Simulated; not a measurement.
# H8N4Na4, a composed functional: a self-consistent calculation at fixed positions

Program: an electronic-structure code (development build), plane waves with its own PAW datasets. The cell is strained, with displaced atoms. It was generated, and needn't be a real material.

## Input

Lengths are in Å, energies in eV and positions fractional. Keys for the starting density, mixing and convergence are left out.

```yaml
crystal:
  lattice:
    - [-4.474301, 0.000761, 4.020021]
    - [4.480025, -0.000263, 4.026375]
    - [0.002263, 5.235727, 4.023521]
  atoms:
    - { symbol: H, position: [0.341785, 0.416812, 0.882144] }
    - { symbol: H, position: [0.312529, 0.223122, 0.104082] }
    - { symbol: H, position: [0.585504, 0.660305, 0.107308] }
    - { symbol: H, position: [0.78444, 0.697746, 0.87913] }
    - { symbol: H, position: [0.415654, 0.834403, 0.606595] }
    - { symbol: H, position: [0.45316, 0.027269, 0.389567] }
    - { symbol: H, position: [0.161607, 0.583715, 0.390757] }
    - { symbol: H, position: [0.967179, 0.546459, 0.619168] }
    - { symbol: "N", position: [0.226275, 0.220481, 0.001126] }
    - { symbol: "N", position: [0.765464, 0.774372, 0.992243] }
    - { symbol: "N", position: [0.500618, 0.014222, 0.508153] }
    - { symbol: "N", position: [0.987701, 0.484028, 0.500883] }
    - { symbol: Na, position: [0.851017, 0.835355, 0.315627] }
    - { symbol: Na, position: [0.147925, 0.154185, 0.7004] }
    - { symbol: Na, position: [0.892069, 0.388342, 0.208547] }
    - { symbol: Na, position: [0.609274, 0.1013, 0.788957] }
kpoints:
  mp_grid: { grid: [4, 4, 4], shift: [0.0, 0.0, 0.5] }
magnetization:
  spin_polarized: false
scf:
  occupations: { method: cold, width: 0.2718 }
  lower_state_search: "off"
hamiltonian:
  pseudopotentials: { kind: paw }
  xc: { exchange: { b88: 0.55, rpbe: 0.45 }, correlation: lyp }
basis:
  ecutwfc: 420
```

## Result

- Free energy: -7633.3979 eV per cell, -477.0874 eV per atom (its zero depends on the PAW datasets)
- Energy extrapolated to zero smearing: -7633.3979 eV per cell
- Valence electrons: 64
- k-points at the start of the run: 32
- Spin: not polarised

Electrons near each atom are the smooth valence density's integral over a sphere (radii in Å: H 0.66, N 1.02, Na 1.40). The spheres may overlap, only waves up to 11 Å⁻¹ are summed, and the values aren't ionic charges.

| Atom | Electrons |
|---|---|
| H 1 | 0.92 |
| H 2 | 1.00 |
| H 3 | 1.05 |
| H 4 | 1.01 |
| H 5 | 1.13 |
| H 6 | 1.20 |
| H 7 | 1.16 |
| H 8 | 1.08 |
| N 9 | 5.20 |
| N 10 | 5.29 |
| N 11 | 5.44 |
| N 12 | 5.40 |
| Na 13 | 8.35 |
| Na 14 | 8.40 |
| Na 15 | 8.34 |
| Na 16 | 8.39 |

Long-wave Fourier components of the smooth valence density, as its integral over the cell times exp(-iG·r), in electrons:

| h k l | d, Å | Re | Im |
|---|---|---|---|
| 0 0 1 | 5.236 | -1.68 | 0.93 |
| 0 1 0 | 5.199 | 9.03 | -9.03 |
| 0 1 1 | 5.199 | 8.98 | 9.11 |
| 1 0 1 | 5.194 | 8.10 | -8.95 |
| 1 0 0 | 5.193 | 9.17 | 9.11 |
| 1 -1 0 | 4.477 | -0.11 | -0.16 |
| 1 1 1 | 4.023 | 0.34 | -1.14 |
| 1 -1 1 | 3.403 | 9.77 | 0.81 |
| 1 -1 -1 | 3.402 | 11.9 | 0.28 |
| 1 1 2 | 3.190 | -26.0 | -0.46 |
| 1 1 0 | 3.190 | -25.1 | -0.84 |
| 0 1 -1 | 3.016 | -11.5 | -12.8 |
| 0 1 2 | 3.015 | -12.7 | 12.3 |
| 1 0 2 | 3.015 | -12.6 | -10.6 |

This state isn't known to be the ground state.
